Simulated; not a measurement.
# Cl2N2Ti2, a composed functional: a self-consistent calculation at fixed positions

Program: an electronic-structure code (development build), plane waves with its own PAW datasets. The cell is strained, with displaced atoms. It was generated, and needn't be a real material.

## Input

Lengths are in Å, energies in eV and positions fractional. Keys for the starting density, mixing and convergence are left out.

```yaml
crystal:
  lattice:
    - [3.85966, -0.042911, -0.005074]
    - [-0.035511, 3.177633, -0.056593]
    - [-0.010057, -0.135542, 7.284275]
  atoms:
    - { symbol: Cl, position: [0.007771, 0.002543, 0.345482] }
    - { symbol: Cl, position: [0.525055, 0.51328, 0.676464] }
    - { symbol: "N", position: [0.010538, 0.037434, 0.936562] }
    - { symbol: "N", position: [0.505459, 0.499497, 0.03352] }
    - { symbol: Ti, position: [0.011806, 0.524872, 0.085211], spin: 1.0 }
    - { symbol: Ti, position: [0.508286, 0.006907, 0.907188], spin: 1.0 }
kpoints:
  mp_grid: { grid: [3, 3, 2], shift: [0, 0, 0] }
magnetization:
  spin_polarized: true
scf:
  occupations: { method: fermi_dirac }
hamiltonian:
  pseudopotentials: { kind: paw }
  xc:
    exchange: pbe
    correlation: pbe
    exx: { coeff: 0.144, omega: 0.159 }
basis:
  ecutwfc: 420
```

## Result

The hybrid ran on the mesh above. Its free energy and density were then corrected to a 5×6×3 mesh, by adding the change that a PBE run showed between the two meshes.

- Free energy: -7934.4702 eV per cell, -1322.4117 eV per atom (its zero depends on the PAW datasets)
- Valence electrons: 48
- k-points at the start of the run: 10
- Spin: collinear, with every site's spin moment under 0.01 μB

Electrons near each atom are the smooth valence density's integral over a sphere (radii in Å: Cl 1.28, N 1.02, Ti 1.40). The spheres may overlap, only waves up to 11 Å⁻¹ are summed, and the values aren't ionic charges.

| Atom | Electrons |
|---|---|
| Cl 1 | 6.26 |
| Cl 2 | 6.37 |
| N 3 | 5.19 |
| N 4 | 5.28 |
| Ti 5 | 11.98 |
| Ti 6 | 12.55 |

Long-wave Fourier components of the smooth valence density, as its integral over the cell times exp(-iG·r), in electrons:

| h k l | d, Å | Re | Im |
|---|---|---|---|
| 0 0 1 | 7.281 | 20.8 | 1.73 |
| 1 0 0 | 3.859 | -0.02 | 0.18 |
| 0 0 2 | 3.640 | 9.29 | 2.20 |
| 1 0 -1 | 3.414 | 0.59 | 12.7 |
| 1 0 1 | 3.405 | -1.70 | -13.5 |
| 0 1 0 | 3.175 | 0.01 | 0.26 |
| 0 1 -1 | 2.950 | -1.51 | -3.67 |
| 0 1 1 | 2.873 | -0.03 | 3.36 |
| 1 0 -2 | 2.652 | 0.61 | 2.95 |
| 1 0 2 | 2.644 | 0.47 | -3.71 |
| 1 -1 0 | 2.479 | -1.28 | -0.33 |
| 0 1 -2 | 2.437 | -2.31 | -18.3 |
| 0 0 3 | 2.427 | 6.97 | -0.11 |
| 1 1 0 | 2.425 | -1.40 | 0.27 |

This state isn't known to be the ground state.
